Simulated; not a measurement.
# Ho4Pb2Tm4, PBE: a self-consistent calculation at fixed positions

Program: an electronic-structure code (development build), plane waves with its own PAW datasets. The cell is a known structure type with other elements put in, at an estimated volume. It was generated, and needn't be a real material.

## Input

Lengths are in Å, energies in eV and positions fractional. Keys for the starting density, mixing and convergence are left out.

```yaml
crystal:
  lattice:
    - [8.266602, 0.0, 0.0]
    - [0.0, 8.266602, 0.0]
    - [0.0, 0.0, 3.883466]
  atoms:
    - { symbol: Ho, position: [0.1727, 0.6727, 0.5] }
    - { symbol: Ho, position: [0.3273, 0.1727, 0.5] }
    - { symbol: Ho, position: [0.8273, 0.3273, 0.5] }
    - { symbol: Ho, position: [0.6727, 0.8273, 0.5] }
    - { symbol: Pb, position: [0.0, 0.0, 0.0] }
    - { symbol: Pb, position: [0.5, 0.5, 0.0] }
    - { symbol: Tm, position: [0.3749, 0.8749, 0.0] }
    - { symbol: Tm, position: [0.1251, 0.3749, 0.0] }
    - { symbol: Tm, position: [0.6251, 0.1251, 0.0] }
    - { symbol: Tm, position: [0.8749, 0.6251, 0.0] }
kpoints:
  mp_grid: { grid: [2, 2, 5], shift: [0.0, 0.0, 0.5] }
magnetization:
  spin_polarized: false
scf:
  occupations: { method: fermi_dirac, width: 0.0202 }
  lower_state_search: "off"
hamiltonian:
  pseudopotentials: { kind: paw }
  xc: pbe
basis:
  ecutwfc: 420
```

## Result

- Free energy: -120723.6562 eV per cell, -12072.3656 eV per atom (its zero depends on the PAW datasets)
- Energy extrapolated to zero smearing: -120723.4602 eV per cell
- Valence electrons: 204
- k-points at the start of the run: 9
- Spin: not polarised

Electrons near each atom are the smooth valence density's integral over a sphere (radii in Å: Ho 1.40, Pb 1.40, Tm 1.40). The spheres may overlap, only waves up to 11 Å⁻¹ are summed, and the values aren't ionic charges.

| Atom | Electrons |
|---|---|
| Ho 1 | 19.12 |
| Ho 2 | 19.12 |
| Ho 3 | 19.12 |
| Ho 4 | 19.12 |
| Pb 5 | 12.10 |
| Pb 6 | 12.10 |
| Tm 7 | 21.12 |
| Tm 8 | 21.12 |
| Tm 9 | 21.12 |
| Tm 10 | 21.12 |

Long-wave Fourier components of the smooth valence density, as its integral over the cell times exp(-iG·r), in electrons:

| h k l | d, Å | Re | Im |
|---|---|---|---|
| 1 1 0 | 5.845 | -33.5 | 0.00 |
| 1 -1 0 | 5.845 | -33.5 | 0.00 |
| 0 2 0 | 4.133 | -16.9 | 0.00 |
| 2 0 0 | 4.133 | -16.9 | 0.00 |
| 0 0 1 | 3.884 | 27.6 | 0.00 |
| 1 2 0 | 3.697 | 4.71 | 0.00 |
| 1 -2 0 | 3.697 | -4.71 | 0.00 |
| 2 1 0 | 3.697 | -4.71 | 0.00 |
| 2 -1 0 | 3.697 | 4.71 | 0.00 |
| 1 1 1 | 3.235 | -4.14 | 0.00 |
| 1 1 -1 | 3.235 | -4.14 | 0.00 |
| 1 -1 1 | 3.235 | -4.14 | 0.00 |
| 1 -1 -1 | 3.235 | -4.14 | 0.00 |
| 2 2 0 | 2.923 | 31.8 | 0.00 |

This state isn't known to be the ground state.
